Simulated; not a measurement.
# N6Zr3Li6, r2SCAN: a self-consistent calculation at fixed positions

Program: an electronic-structure code (development build), plane waves with its own PAW datasets. The cell is a known structure type with other elements put in, at an estimated volume. It was generated, and needn't be a real material.

## Input

Lengths are in Å, energies in eV and positions fractional. Keys for the starting density, mixing and convergence are left out.

```yaml
crystal:
  lattice:
    - [2.989739, 5.17838, 0.0]
    - [-2.989739, 5.17838, 0.0]
    - [0.0, 0.0, 5.184146]
  atoms:
    - { symbol: "N", position: [0.34, 0.67, 0.27] }
    - { symbol: "N", position: [0.99, 0.34, 0.27] }
    - { symbol: "N", position: [0.67, 0.99, 0.27] }
    - { symbol: "N", position: [0.66, 0.33, 0.73] }
    - { symbol: "N", position: [0.01, 0.66, 0.73] }
    - { symbol: "N", position: [0.33, 0.01, 0.73] }
    - { symbol: Zr, position: [0.0, 0.0, 0.0] }
    - { symbol: Zr, position: [0.3333, 0.3334, 0.02] }
    - { symbol: Zr, position: [0.6667, 0.6666, 0.98] }
    - { symbol: Li, position: [0.35, 0.68, 0.63] }
    - { symbol: Li, position: [0.97, 0.35, 0.63] }
    - { symbol: Li, position: [0.68, 0.97, 0.63] }
    - { symbol: Li, position: [0.65, 0.32, 0.37] }
    - { symbol: Li, position: [0.03, 0.65, 0.37] }
    - { symbol: Li, position: [0.32, 0.03, 0.37] }
kpoints:
  mp_grid: { grid: [4, 4, 4], shift: [0.0, 0.0, 0.0] }
magnetization:
  spin_polarized: false
scf:
  occupations: { method: methfessel_paxton, width: 0.011 }
  lower_state_search: "off"
hamiltonian:
  pseudopotentials: { kind: paw }
  xc: r2scan
basis:
  ecutwfc: 500
```

## Result

- Free energy: -16139.0651 eV per cell, -1075.9377 eV per atom (its zero depends on the PAW datasets)
- Energy extrapolated to zero smearing: -16139.0651 eV per cell
- Valence electrons: 84
- k-points at the start of the run: 36
- Spin: not polarised

Electrons near each atom are the smooth valence density's integral over a sphere (radii in Å: N 1.02, Zr 1.40, Li 1.40). The spheres may overlap, only waves up to 11 Å⁻¹ are summed, and the values aren't ionic charges.

| Atom | Electrons |
|---|---|
| N 1 | 4.82 |
| N 2 | 4.82 |
| N 3 | 4.82 |
| N 4 | 4.82 |
| N 5 | 4.82 |
| N 6 | 4.82 |
| Zr 7 | 9.83 |
| Zr 8 | 9.87 |
| Zr 9 | 9.87 |
| Li 10 | 3.97 |
| Li 11 | 3.97 |
| Li 12 | 3.97 |
| Li 13 | 3.97 |
| Li 14 | 3.97 |
| Li 15 | 3.97 |

Long-wave Fourier components of the smooth valence density, as its integral over the cell times exp(-iG·r), in electrons:

| h k l | d, Å | Re | Im |
|---|---|---|---|
| 0 0 1 | 5.184 | 13.3 | 0.00 |
| 1 1 0 | 5.178 | -0.33 | 0.00 |
| 0 1 0 | 5.178 | -0.34 | 0.00 |
| 1 0 0 | 5.178 | -0.33 | 0.00 |
| 1 1 1 | 3.664 | 1.81 | 0.00 |
| 1 1 -1 | 3.664 | -1.49 | 0.00 |
| 0 1 1 | 3.664 | -1.50 | 0.00 |
| 0 1 -1 | 3.664 | 1.80 | 0.00 |
| 1 0 1 | 3.664 | -1.49 | 0.00 |
| 1 0 -1 | 3.664 | 1.81 | 0.00 |
| 1 2 0 | 2.990 | 1.24 | 0.00 |
| 2 1 0 | 2.990 | 1.24 | 0.00 |
| 1 -1 0 | 2.990 | 1.24 | 0.00 |
| 0 0 2 | 2.592 | -3.90 | 0.00 |

This state isn't known to be the ground state.
